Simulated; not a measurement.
# Te6NiNb, PBE: a self-consistent calculation at fixed positions

Program: an electronic-structure code (development build), plane waves with its own PAW datasets. The cell is a known structure type with other elements put in, at an estimated volume. It was generated, and needn't be a real material.

## Input

Lengths are in Å, energies in eV and positions fractional. Keys for the starting density, mixing and convergence are left out.

```yaml
crystal:
  lattice:
    - [7.418206, 0.0, 0.0]
    - [-3.709103, 6.424362, 0.0]
    - [-3.709103, 2.141454, 6.419873]
  atoms:
    - { symbol: Te, position: [0.3454, 0.2543, 0.2598] }
    - { symbol: Te, position: [0.7457, 0.8313, 0.2598] }
    - { symbol: Te, position: [0.1687, 0.6546, 0.2598] }
    - { symbol: Te, position: [0.6546, 0.7457, 0.7402] }
    - { symbol: Te, position: [0.2543, 0.1687, 0.7402] }
    - { symbol: Te, position: [0.8313, 0.3454, 0.7402] }
    - { symbol: Ni, position: [0.0, 0.0, 0.0] }
    - { symbol: Nb, position: [0.5, 0.5, 0.5] }
kpoints:
  mp_grid: { grid: [3, 3, 3], shift: [0.0, 0.0, 0.0] }
magnetization:
  spin_polarized: false
scf:
  occupations: { method: fermi_dirac }
  lower_state_search: "off"
hamiltonian:
  pseudopotentials: { kind: paw }
  xc: pbe
basis:
  ecutwfc: 420
```

## Result

- Free energy: -52269.3501 eV per cell, -6533.6688 eV per atom (its zero depends on the PAW datasets)
- Energy extrapolated to zero smearing: -52269.1874 eV per cell
- Valence electrons: 127
- k-points at the start of the run: 6
- Spin: not polarised

Electrons near each atom are the smooth valence density's integral over a sphere (radii in Å: Te 1.40, Ni 1.38, Nb 1.40). The spheres may overlap, only waves up to 11 Å⁻¹ are summed, and the values aren't ionic charges.

| Atom | Electrons |
|---|---|
| Te 1 | 13.98 |
| Te 2 | 13.98 |
| Te 3 | 13.98 |
| Te 4 | 13.98 |
| Te 5 | 13.98 |
| Te 6 | 13.98 |
| Ni 7 | 17.20 |
| Nb 8 | 11.45 |

Long-wave Fourier components of the smooth valence density, as its integral over the cell times exp(-iG·r), in electrons:

| h k l | d, Å | Re | Im |
|---|---|---|---|
| 0 0 1 | 6.420 | 0.59 | 0.00 |
| 0 1 0 | 6.094 | 2.98 | 0.00 |
| 1 -1 -1 | 6.094 | 2.98 | 0.00 |
| 1 0 0 | 6.094 | 2.98 | 0.00 |
| 0 1 1 | 5.344 | 45.0 | 0.00 |
| 1 0 -1 | 5.344 | 45.0 | 0.00 |
| 1 -1 0 | 5.344 | 45.0 | 0.00 |
| 1 -1 -2 | 3.853 | 7.95 | 0.00 |
| 0 1 -1 | 3.853 | 7.95 | 0.00 |
| 1 0 1 | 3.853 | 7.95 | 0.00 |
| 1 1 0 | 3.709 | -4.42 | 0.00 |
| 1 -2 -1 | 3.709 | -4.42 | 0.00 |
| 2 -1 -1 | 3.709 | -4.42 | 0.00 |
| 0 1 2 | 3.304 | 7.06 | 0.00 |

This state isn't known to be the ground state.
